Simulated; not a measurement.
# Zr2As2O2, r2SCAN: a self-consistent calculation at fixed positions

Program: an electronic-structure code (development build), plane waves with its own PAW datasets. The cell is a known structure type with other elements put in, at an estimated volume. It was generated, and needn't be a real material.

## Input

Lengths are in Å, energies in eV and positions fractional. Keys for the starting density, mixing and convergence are left out.

```yaml
crystal:
  lattice:
    - [3.463002, 0.0, 0.0]
    - [0.0, 3.463002, 0.0]
    - [0.0, 0.0, 6.647712]
  atoms:
    - { symbol: Zr, position: [0.0, 0.5, 0.1789] }
    - { symbol: Zr, position: [0.5, 0.0, 0.8211] }
    - { symbol: As, position: [0.0, 0.5, 0.6183] }
    - { symbol: As, position: [0.5, 0.0, 0.3817] }
    - { symbol: O, position: [0.0, 0.0, 0.0] }
    - { symbol: O, position: [0.5, 0.5, 0.0] }
kpoints:
  mp_grid: { grid: [5, 5, 3], shift: [0.0, 0.0, 0.5] }
magnetization:
  spin_polarized: false
scf:
  occupations: { method: fermi_dirac }
  lower_state_search: "off"
hamiltonian:
  pseudopotentials: { kind: paw }
  xc: r2scan
basis:
  ecutwfc: 500
```

## Result

- Free energy: -19263.1888 eV per cell, -3210.5315 eV per atom (its zero depends on the PAW datasets)
- Energy extrapolated to zero smearing: -19263.1462 eV per cell
- Valence electrons: 66
- k-points at the start of the run: 12
- Spin: not polarised

Electrons near each atom are the smooth valence density's integral over a sphere (radii in Å: Zr 1.40, As 1.40, O 0.95). The spheres may overlap, only waves up to 11 Å⁻¹ are summed, and the values aren't ionic charges.

| Atom | Electrons |
|---|---|
| Zr 1 | 10.42 |
| Zr 2 | 10.42 |
| As 3 | 14.29 |
| As 4 | 14.29 |
| O 5 | 5.93 |
| O 6 | 5.93 |

Long-wave Fourier components of the smooth valence density, as its integral over the cell times exp(-iG·r), in electrons:

| h k l | d, Å | Re | Im |
|---|---|---|---|
| 0 0 1 | 6.648 | -0.11 | 0.00 |
| 0 0 2 | 3.324 | 2.95 | 0.00 |
| 0 1 1 | 3.071 | 0.00 | -2.97 |
| 0 1 -1 | 3.071 | 0.00 | 2.97 |
| 1 0 1 | 3.071 | 0.00 | 2.97 |
| 1 0 -1 | 3.071 | 0.00 | -2.97 |
| 1 1 0 | 2.449 | -18.5 | 0.00 |
| 1 -1 0 | 2.449 | -18.5 | 0.00 |
| 0 1 2 | 2.398 | 0.00 | 23.8 |
| 0 1 -2 | 2.398 | 0.00 | -23.8 |
| 1 0 2 | 2.398 | 0.00 | -23.8 |
| 1 0 -2 | 2.398 | 0.00 | 23.8 |
| 1 1 1 | 2.298 | 15.8 | 0.00 |
| 1 1 -1 | 2.298 | 15.8 | 0.00 |

This state isn't known to be the ground state.
